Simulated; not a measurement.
# Ag6B2O6, r2SCAN: a self-consistent calculation at fixed positions

Program: an electronic-structure code (development build), plane waves with its own PAW datasets. The cell is a slab in vacuum. It was generated, and needn't be a real material.

## Input

Lengths are in Å, energies in eV and positions fractional. Keys for the starting density, mixing and convergence are left out.

```yaml
crystal:
  lattice:
    - [5.601131, 0.0, 0.0]
    - [-2.562813, -5.093353, 0.0]
    - [0.0, 0.0, 22.07991307]
  atoms:
    - { symbol: Ag, position: [0.570381, 0.570894, 0.40081244] }
    - { symbol: Ag, position: [0.794079, 0.769453, 0.54515645] }
    - { symbol: Ag, position: [0.16969, 0.655812, 0.47858995] }
    - { symbol: Ag, position: [0.391793, 0.863054, 0.61503472] }
    - { symbol: Ag, position: [0.667916, 0.158627, 0.47527412] }
    - { symbol: Ag, position: [0.878131, 0.352258, 0.61118979] }
    - { symbol: B, position: [0.050363, 0.058887, 0.4039538] }
    - { symbol: B, position: [0.295228, 0.287392, 0.55086704] }
    - { symbol: O, position: [0.225404, 0.946563, 0.40284933] }
    - { symbol: O, position: [0.435955, 0.132199, 0.54413313] }
    - { symbol: O, position: [0.823189, 0.949178, 0.42214865] }
    - { symbol: O, position: [0.048444, 0.158443, 0.56392666] }
    - { symbol: O, position: [0.164397, 0.287195, 0.38496528] }
    - { symbol: O, position: [0.41205, 0.496991, 0.52954219] }
kpoints:
  mp_grid: { grid: [4, 4, 1], shift: [0.0, 0.0, 0.0] }
magnetization:
  spin_polarized: false
scf:
  occupations: { method: fermi_dirac }
  lower_state_search: "off"
hamiltonian:
  pseudopotentials: { kind: paw }
  xc: r2scan
efield:
  axis: 3
  dipole_correction: true
basis:
  ecutwfc: 500
```

## Result

- Free energy: -49339.2244 eV per cell, -3524.2303 eV per atom (its zero depends on the PAW datasets)
- Energy extrapolated to zero smearing: -49339.1468 eV per cell
- Valence electrons: 156
- k-points at the start of the run: 10
- Spin: not polarised

Electrons near each atom are the smooth valence density's integral over a sphere (radii in Å: Ag 1.40, B 1.15, O 0.95). The spheres may overlap, only waves up to 11 Å⁻¹ are summed, and the values aren't ionic charges.

| Atom | Electrons |
|---|---|
| Ag 1 | 18.00 |
| Ag 2 | 18.16 |
| Ag 3 | 17.93 |
| Ag 4 | 17.95 |
| Ag 5 | 18.19 |
| Ag 6 | 18.01 |
| B 7 | 6.84 |
| B 8 | 6.69 |
| O 9 | 5.72 |
| O 10 | 5.87 |
| O 11 | 6.06 |
| O 12 | 6.01 |
| O 13 | 5.92 |
| O 14 | 6.11 |

Long-wave Fourier components of the smooth valence density, as its integral over the cell times exp(-iG·r), in electrons:

| h k l | d, Å | Re | Im |
|---|---|---|---|
| 0 0 1 | 22.080 | -136 | 7.47 |
| 0 0 2 | 11.040 | 85.7 | -10.5 |
| 0 0 3 | 7.360 | -27.1 | 7.64 |
| 0 0 4 | 5.520 | -16.6 | -1.56 |
| 0 1 0 | 5.093 | -0.21 | 8.83 |
| 1 0 0 | 5.003 | -8.09 | 8.70 |
| 0 1 1 | 4.963 | 0.65 | -3.48 |
| 0 1 -1 | 4.963 | -1.08 | -13.3 |
| 1 0 1 | 4.880 | 4.17 | -4.63 |
| 1 0 -1 | 4.880 | 9.22 | -12.8 |
| 1 -1 0 | 4.810 | -13.9 | 8.72 |
| 1 -1 1 | 4.700 | 9.93 | -29.7 |
| 1 -1 -1 | 4.700 | 13.1 | 16.0 |
| 0 1 2 | 4.625 | -0.48 | -0.16 |

This state isn't known to be the ground state.
